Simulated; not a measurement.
# Sr3Cr2O8, LDA: a self-consistent calculation at fixed positions

Program: an electronic-structure code (development build), plane waves with its own PAW datasets. The cell is a slab in vacuum. It was generated, and needn't be a real material.

## Input

Lengths are in Å, energies in eV and positions fractional. Keys for the starting density, mixing and convergence are left out.

```yaml
crystal:
  lattice:
    - [7.291018, 0.0, 0.0]
    - [-1.990421, 4.983072, 0.0]
    - [0.0, 0.0, 12.414692]
  atoms:
    - { symbol: Sr, position: [0.92035, 0.202551, 0.179281] }
    - { symbol: Sr, position: [0.500525, 0.471994, 0.252915] }
    - { symbol: Sr, position: [0.329782, 0.919463, 0.110591] }
    - { symbol: Cr, position: [0.074206, 0.766213, 0.331063] }
    - { symbol: Cr, position: [0.763308, 0.6202, 0.034938] }
    - { symbol: O, position: [0.829438, 0.646456, 0.304494] }
    - { symbol: O, position: [0.00911, 0.732415, 0.060123] }
    - { symbol: O, position: [0.576004, 0.030291, 0.269831] }
    - { symbol: O, position: [0.663807, 0.829676, 0.088731] }
    - { symbol: O, position: [0.650971, 0.308266, 0.082678] }
    - { symbol: O, position: [0.265287, 0.392712, 0.100067] }
    - { symbol: O, position: [0.176654, 0.071814, 0.283506] }
    - { symbol: O, position: [0.188592, 0.581798, 0.277909] }
kpoints:
  mp_grid: { grid: [3, 4, 1], shift: [0.5, 0.5, 0.0] }
magnetization:
  spin_polarized: false
scf:
  occupations: { method: fermi_dirac }
  lower_state_search: "off"
hamiltonian:
  pseudopotentials: { kind: paw }
  xc: lda
basis:
  ecutwfc: 420
```

## Result

- Free energy: -21424.1594 eV per cell, -1648.0123 eV per atom (its zero depends on the PAW datasets)
- Energy extrapolated to zero smearing: -21423.9911 eV per cell
- Valence electrons: 106
- k-points at the start of the run: 6
- Spin: not polarised

Electrons near each atom are the smooth valence density's integral over a sphere (radii in Å: Sr 1.40, Cr 1.40, O 0.95). The spheres may overlap, only waves up to 11 Å⁻¹ are summed, and the values aren't ionic charges.

| Atom | Electrons |
|---|---|
| Sr 1 | 8.08 |
| Sr 2 | 8.13 |
| Sr 3 | 8.13 |
| Cr 4 | 15.70 |
| Cr 5 | 15.41 |
| O 6 | 5.63 |
| O 7 | 5.64 |
| O 8 | 5.42 |
| O 9 | 5.64 |
| O 10 | 5.66 |
| O 11 | 5.45 |
| O 12 | 5.69 |
| O 13 | 5.67 |

Long-wave Fourier components of the smooth valence density, as its integral over the cell times exp(-iG·r), in electrons:

| h k l | d, Å | Re | Im |
|---|---|---|---|
| 0 0 1 | 12.415 | 33.2 | -73.6 |
| 1 0 0 | 6.771 | 8.38 | 4.33 |
| 0 0 2 | 6.207 | -16.1 | -18.7 |
| 1 0 1 | 5.944 | -10.3 | 7.63 |
| 1 0 -1 | 5.944 | -1.23 | 20.1 |
| 1 -1 0 | 4.994 | 2.28 | -22.6 |
| 0 1 0 | 4.983 | -7.94 | 20.1 |
| 1 -1 1 | 4.633 | -5.52 | -1.98 |
| 1 -1 -1 | 4.633 | 16.8 | -5.03 |
| 0 1 1 | 4.625 | 3.35 | 4.11 |
| 0 1 -1 | 4.625 | -16.4 | 0.62 |
| 1 0 2 | 4.575 | 5.88 | 25.5 |
| 1 0 -2 | 4.575 | -10.6 | 4.32 |
| 0 0 3 | 4.138 | 22.7 | -7.70 |

This state isn't known to be the ground state.
